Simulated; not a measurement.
# As, r2SCAN: a self-consistent calculation at fixed positions

Program: an electronic-structure code (development build), plane waves with its own PAW datasets. The system is an isolated atom, molecule or cluster in a periodic box.

## Input

Lengths are in Å, energies in eV and positions fractional. Keys for the starting density, mixing and convergence are left out.

```yaml
crystal:
  lattice:
    - [11.80967, 0.0, 0.0]
    - [0.0, 9.837872, 0.0]
    - [0.0, 0.0, 8.453436]
  atoms:
    - { symbol: As, position: [0.194587, 0.215935, 0.565014] }
kpoints:
  mp_grid: { grid: [1, 1, 1], shift: [0.0, 0.0, 0.0] }
magnetization:
  spin_polarized: false
scf:
  occupations: { method: gaussian, width: 0.0114 }
  lower_state_search: "off"
hamiltonian:
  pseudopotentials: { kind: paw }
  xc: r2scan
basis:
  ecutwfc: 500
```

## Result

- Free energy: -4859.4407 eV per cell, -4859.4407 eV per atom (its zero depends on the PAW datasets)
- Energy extrapolated to zero smearing: -4859.4310 eV per cell
- Valence electrons: 15
- k-points at the start of the run: 1
- Spin: not polarised

Electrons near each atom are the smooth valence density's integral over a sphere (radii in Å: As 1.40). The spheres may overlap, only waves up to 11 Å⁻¹ are summed, and the values aren't ionic charges.

| Atom | Electrons |
|---|---|
| As 1 | 13.44 |

Long-wave Fourier components of the smooth valence density, as its integral over the cell times exp(-iG·r), in electrons:

| h k l | d, Å | Re | Im |
|---|---|---|---|
| 1 0 0 | 11.810 | 4.94 | -13.6 |
| 0 1 0 | 9.838 | 3.04 | -14.0 |
| 0 0 1 | 8.453 | -12.9 | 5.58 |
| 1 1 0 | 7.559 | -11.7 | -7.38 |
| 1 -1 0 | 7.559 | 13.7 | 1.85 |
| 1 0 1 | 6.874 | 0.82 | 13.6 |
| 1 0 -1 | 6.874 | -9.35 | 9.91 |
| 0 1 1 | 6.412 | 2.60 | 13.2 |
| 0 1 -1 | 6.412 | -7.84 | 10.9 |
| 2 0 0 | 5.905 | -10.1 | -8.46 |
| 1 1 1 | 5.635 | 12.9 | 2.00 |
| 1 1 -1 | 5.635 | 7.37 | 10.8 |
| 1 -1 1 | 5.635 | -12.6 | 3.53 |
| 1 -1 -1 | 5.635 | -11.2 | -6.74 |

This state isn't known to be the ground state.
